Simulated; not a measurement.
# Ca2H2Mg2, r2SCAN: a self-consistent calculation at fixed positions

Program: an electronic-structure code (development build), plane waves with its own PAW datasets. The cell is a known structure type with other elements put in, at an estimated volume. It was generated, and needn't be a real material.

## Input

Lengths are in Å, energies in eV and positions fractional. Keys for the starting density, mixing and convergence are left out.

```yaml
crystal:
  lattice:
    - [3.581201, 0.0, 0.0]
    - [0.0, 3.581201, 0.0]
    - [0.0, 0.0, 6.380322]
  atoms:
    - { symbol: Ca, position: [0.0, 0.5, 0.146] }
    - { symbol: Ca, position: [0.5, 0.0, 0.854] }
    - { symbol: H, position: [0.0, 0.0, 0.0] }
    - { symbol: H, position: [0.5, 0.5, 0.0] }
    - { symbol: Mg, position: [0.0, 0.5, 0.695] }
    - { symbol: Mg, position: [0.5, 0.0, 0.305] }
kpoints:
  mp_grid: { grid: [5, 5, 3], shift: [0.0, 0.0, 0.5] }
magnetization:
  spin_polarized: false
scf:
  occupations: { method: fermi_dirac, width: 0.0215 }
  lower_state_search: "off"
hamiltonian:
  pseudopotentials: { kind: paw }
  xc: r2scan
basis:
  ecutwfc: 500
```

## Result

- Free energy: -7524.5814 eV per cell, -1254.0969 eV per atom (its zero depends on the PAW datasets)
- Energy extrapolated to zero smearing: -7524.5786 eV per cell
- Valence electrons: 42
- k-points at the start of the run: 12
- Spin: not polarised

Electrons near each atom are the smooth valence density's integral over a sphere (radii in Å: Ca 1.40, H 0.66, Mg 1.40). The spheres may overlap, only waves up to 11 Å⁻¹ are summed, and the values aren't ionic charges.

| Atom | Electrons |
|---|---|
| Ca 1 | 9.02 |
| Ca 2 | 9.02 |
| H 3 | 0.75 |
| H 4 | 0.75 |
| Mg 5 | 9.11 |
| Mg 6 | 9.11 |

Long-wave Fourier components of the smooth valence density, as its integral over the cell times exp(-iG·r), in electrons:

| h k l | d, Å | Re | Im |
|---|---|---|---|
| 0 0 1 | 6.380 | 6.17 | 0.00 |
| 0 0 2 | 3.190 | -12.6 | 0.00 |
| 0 1 1 | 3.123 | 0.00 | -4.33 |
| 0 1 -1 | 3.123 | 0.00 | 4.33 |
| 1 0 1 | 3.123 | 0.00 | 4.33 |
| 1 0 -1 | 3.123 | 0.00 | -4.33 |
| 1 1 0 | 2.532 | -21.3 | 0.00 |
| 1 -1 0 | 2.532 | -21.3 | 0.00 |
| 0 1 2 | 2.382 | 0.00 | 16.7 |
| 0 1 -2 | 2.382 | 0.00 | -16.7 |
| 1 0 2 | 2.382 | 0.00 | -16.7 |
| 1 0 -2 | 2.382 | 0.00 | 16.7 |
| 1 1 1 | 2.354 | -0.02 | 0.00 |
| 1 1 -1 | 2.354 | -0.02 | 0.00 |

This state isn't known to be the ground state.
